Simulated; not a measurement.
# S8Cu4Sm4, r2SCAN: a self-consistent calculation at fixed positions

Program: an electronic-structure code (development build), plane waves with its own PAW datasets. The cell is a known structure type with other elements put in, at an estimated volume. It was generated, and needn't be a real material.

## Input

Lengths are in Å, energies in eV and positions fractional. Keys for the starting density, mixing and convergence are left out.

```yaml
crystal:
  lattice:
    - [6.413258, 0.0, 0.0]
    - [0.0, 7.103125, 0.0]
    - [-0.84285, 0.0, 6.752361]
  atoms:
    - { symbol: S, position: [0.0984, 0.38962, 0.2814] }
    - { symbol: S, position: [0.9016, 0.88962, 0.2186] }
    - { symbol: S, position: [0.9016, 0.61038, 0.7186] }
    - { symbol: S, position: [0.0984, 0.11038, 0.7814] }
    - { symbol: Cu, position: [0.0755, 0.6604, 0.0504] }
    - { symbol: Cu, position: [0.9245, 0.1604, 0.4496] }
    - { symbol: Cu, position: [0.9245, 0.3396, 0.9496] }
    - { symbol: Cu, position: [0.0755, 0.8396, 0.5504] }
    - { symbol: Sm, position: [0.30583, 0.04681, 0.19861] }
    - { symbol: Sm, position: [0.69417, 0.54681, 0.30139] }
    - { symbol: Sm, position: [0.69417, 0.95319, 0.80139] }
    - { symbol: Sm, position: [0.30583, 0.45319, 0.69861] }
    - { symbol: S, position: [0.5768, 0.27476, 0.9992] }
    - { symbol: S, position: [0.4232, 0.77476, 0.5008] }
    - { symbol: S, position: [0.4232, 0.72524, 0.0008] }
    - { symbol: S, position: [0.5768, 0.22524, 0.4992] }
kpoints:
  mp_grid: { grid: [3, 3, 3], shift: [0.5, 0.5, 0.5] }
magnetization:
  spin_polarized: false
scf:
  occupations: { method: fermi_dirac }
  lower_state_search: standard
hamiltonian:
  pseudopotentials: { kind: paw }
  xc: r2scan
basis:
  ecutwfc: 500
```

## Result

- Free energy: -66808.3667 eV per cell, -4175.5229 eV per atom (its zero depends on the PAW datasets)
- Energy extrapolated to zero smearing: -66807.9105 eV per cell
- Valence electrons: 188
- k-points at the start of the run: 10
- Spin: not polarised

Electrons near each atom are the smooth valence density's integral over a sphere (radii in Å: S 1.32, Cu 1.40, Sm 1.40). The spheres may overlap, only waves up to 11 Å⁻¹ are summed, and the values aren't ionic charges.

| Atom | Electrons |
|---|---|
| S 1 | 5.46 |
| S 2 | 5.46 |
| S 3 | 5.46 |
| S 4 | 5.46 |
| Cu 5 | 18.67 |
| Cu 6 | 18.67 |
| Cu 7 | 18.67 |
| Cu 8 | 18.67 |
| Sm 9 | 13.64 |
| Sm 10 | 13.64 |
| Sm 11 | 13.64 |
| Sm 12 | 13.64 |
| S 13 | 5.47 |
| S 14 | 5.47 |
| S 15 | 5.47 |
| S 16 | 5.47 |

Long-wave Fourier components of the smooth valence density, as its integral over the cell times exp(-iG·r), in electrons:

| h k l | d, Å | Re | Im |
|---|---|---|---|
| 1 0 0 | 6.364 | 43.0 | 0.00 |
| 0 1 1 | 4.894 | -19.8 | 0.00 |
| 0 1 -1 | 4.894 | -19.8 | 0.00 |
| 1 1 0 | 4.740 | 14.7 | 0.00 |
| 1 -1 0 | 4.740 | -14.7 | 0.00 |
| 1 1 -1 | 4.060 | -4.15 | 0.00 |
| 1 -1 -1 | 4.060 | -4.15 | 0.00 |
| 1 1 1 | 3.721 | -53.3 | 0.00 |
| 1 -1 1 | 3.721 | -53.3 | 0.00 |
| 0 2 0 | 3.552 | -4.29 | 0.00 |
| 0 0 2 | 3.376 | 19.7 | 0.00 |
| 2 0 0 | 3.182 | 17.7 | 0.00 |
| 1 0 -2 | 3.148 | 67.5 | 0.00 |
| 0 2 1 | 3.143 | -24.6 | 0.00 |

This state isn't known to be the ground state.
